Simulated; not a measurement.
# Tm7Te2Au2, PBE: a self-consistent calculation at fixed positions

Program: an electronic-structure code (development build), plane waves with its own PAW datasets. The cell is a known structure type with other elements put in, then strained and with its atoms displaced. It was generated, and needn't be a real material.

## Input

Lengths are in Å, energies in eV and positions fractional. Keys for the starting density, mixing and convergence are left out.

```yaml
crystal:
  lattice:
    - [-1.959484, 7.712708, 4.705447]
    - [3.990251, 0.009413, 0.01417]
    - [1.996296, 7.783455, -4.804054]
  atoms:
    - { symbol: Tm, position: [0.997391, 0.9975, 0.002684] }
    - { symbol: Te, position: [0.259226, 0.777347, 0.735788] }
    - { symbol: Tm, position: [0.909556, 0.231187, 0.375494] }
    - { symbol: Tm, position: [0.618615, 0.25204, 0.099145] }
    - { symbol: Au, position: [0.696564, 0.908314, 0.835401] }
    - { symbol: Au, position: [0.157472, 0.931192, 0.311557] }
    - { symbol: Tm, position: [0.306744, 0.637403, 0.047664] }
    - { symbol: Tm, position: [0.951874, 0.62, 0.684855] }
    - { symbol: Tm, position: [0.278719, 0.405518, 0.464127] }
    - { symbol: Tm, position: [0.550639, 0.444284, 0.701019] }
    - { symbol: Te, position: [0.652982, 0.656228, 0.344682] }
kpoints:
  mp_grid: { grid: [3, 5, 3], shift: [0.5, 0.5, 0.5] }
magnetization:
  spin_polarized: false
scf:
  occupations: { method: fermi_dirac }
  lower_state_search: "off"
hamiltonian:
  pseudopotentials: { kind: paw }
  xc: pbe
basis:
  ecutwfc: 420
```

## Result

- Free energy: -130647.6423 eV per cell, -11877.0584 eV per atom (its zero depends on the PAW datasets)
- Energy extrapolated to zero smearing: -130646.3592 eV per cell
- Valence electrons: 231
- k-points at the start of the run: 23
- Spin: not polarised

Electrons near each atom are the smooth valence density's integral over a sphere (radii in Å: Tm 1.40, Te 1.40, Au 1.40). The spheres may overlap, only waves up to 11 Å⁻¹ are summed, and the values aren't ionic charges.

| Atom | Electrons |
|---|---|
| Tm 1 | 20.87 |
| Te 2 | 14.33 |
| Tm 3 | 20.93 |
| Tm 4 | 20.88 |
| Au 5 | 17.96 |
| Au 6 | 18.00 |
| Tm 7 | 20.92 |
| Tm 8 | 20.96 |
| Tm 9 | 20.94 |
| Tm 10 | 20.91 |
| Te 11 | 14.31 |

Long-wave Fourier components of the smooth valence density, as its integral over the cell times exp(-iG·r), in electrons:

| h k l | d, Å | Re | Im |
|---|---|---|---|
| 0 0 1 | 8.160 | 1.05 | 2.29 |
| 1 0 0 | 8.067 | 7.22 | -2.35 |
| 1 0 1 | 7.747 | -21.2 | 0.08 |
| 1 0 -1 | 4.761 | -1.17 | 16.8 |
| 1 0 2 | 4.565 | 0.34 | -2.14 |
| 2 0 1 | 4.516 | -1.88 | 1.19 |
| 0 0 2 | 4.080 | -4.88 | 5.85 |
| 2 0 0 | 4.034 | -6.50 | -15.1 |
| 2 0 2 | 3.874 | -8.84 | -0.19 |
| 0 1 1 | 3.869 | 3.34 | -3.92 |
| 1 -1 0 | 3.860 | 12.7 | 3.28 |
| 0 1 0 | 3.690 | -16.1 | 8.15 |
| 1 -1 -1 | 3.671 | -24.3 | 4.17 |
| 1 -1 1 | 3.332 | 1.41 | -0.14 |

This state isn't known to be the ground state.
